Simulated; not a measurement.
# Rh6S4Si2, a composed functional: a self-consistent calculation at fixed positions

Program: an electronic-structure code (development build), plane waves with its own PAW datasets. The cell is a known structure type with other elements put in, at an estimated volume. It was generated, and needn't be a real material.

## Input

Lengths are in Å, energies in eV and positions fractional. Keys for the starting density, mixing and convergence are left out.

```yaml
crystal:
  lattice:
    - [0.0, 3.70742238, 0.0]
    - [6.9399066, -1.85371119, 0.0]
    - [3.06530342, 0.0, -7.04972999]
  atoms:
    - { symbol: Rh, position: [0.0606, 0.1212, 0.5979] }
    - { symbol: Rh, position: [0.9394, 0.8788, 0.4021] }
    - { symbol: S, position: [0.1953, 0.3906, 0.3153] }
    - { symbol: S, position: [0.8047, 0.6094, 0.6847] }
    - { symbol: Rh, position: [0.6884, 0.3768, 0.5735] }
    - { symbol: Rh, position: [0.3116, 0.6232, 0.4265] }
    - { symbol: Si, position: [0.1346, 0.2692, 0.9567] }
    - { symbol: Si, position: [0.8654, 0.7308, 0.0433] }
    - { symbol: Rh, position: [0.5964, 0.1928, 0.3564] }
    - { symbol: Rh, position: [0.4036, 0.8072, 0.6436] }
    - { symbol: S, position: [0.5204, 0.0408, 0.7605] }
    - { symbol: S, position: [0.4796, 0.9592, 0.2395] }
kpoints:
  mp_grid: { grid: [5, 3, 3], shift: [0.0, 0.5, 0.0] }
magnetization:
  spin_polarized: false
scf:
  occupations: { method: methfessel_paxton, width: 0.0242 }
  lower_state_search: "off"
hamiltonian:
  pseudopotentials: { kind: paw }
  xc: { exchange: b88, correlation: pbe }
basis:
  ecutwfc: 420
```

## Result

- Free energy: -43412.1378 eV per cell, -3617.6781 eV per atom (its zero depends on the PAW datasets)
- Energy extrapolated to zero smearing: -43412.1378 eV per cell
- Valence electrons: 134
- k-points at the start of the run: 23
- Spin: not polarised

Electrons near each atom are the smooth valence density's integral over a sphere (radii in Å: Rh 1.40, S 1.32, Si 1.40). The spheres may overlap, only waves up to 11 Å⁻¹ are summed, and the values aren't ionic charges.

| Atom | Electrons |
|---|---|
| Rh 1 | 17.23 |
| Rh 2 | 17.23 |
| S 3 | 6.10 |
| S 4 | 6.10 |
| Rh 5 | 17.19 |
| Rh 6 | 17.19 |
| Si 7 | 2.58 |
| Si 8 | 2.58 |
| Rh 9 | 17.09 |
| Rh 10 | 17.09 |
| S 11 | 6.19 |
| S 12 | 6.19 |

Long-wave Fourier components of the smooth valence density, as its integral over the cell times exp(-iG·r), in electrons:

| h k l | d, Å | Re | Im |
|---|---|---|---|
| 0 0 1 | 7.050 | -69.7 | 0.00 |
| 0 1 0 | 6.364 | 12.1 | 0.00 |
| 0 1 1 | 6.082 | -4.51 | 0.00 |
| 0 1 -1 | 3.997 | 0.08 | 0.00 |
| 0 1 2 | 3.790 | -12.5 | 0.00 |
| 1 0 0 | 3.559 | -9.02 | 0.00 |
| 1 -1 0 | 3.559 | -9.02 | 0.00 |
| 0 0 2 | 3.525 | 8.58 | 0.00 |
| 0 2 1 | 3.464 | 6.47 | 0.00 |
| 1 0 1 | 3.330 | 2.71 | 0.00 |
| 1 -1 -1 | 3.330 | 2.71 | 0.00 |
| 0 2 0 | 3.182 | -11.4 | 0.00 |
| 1 0 -1 | 3.044 | 1.48 | 0.00 |
| 1 -1 1 | 3.044 | 1.48 | 0.00 |

This state isn't known to be the ground state.
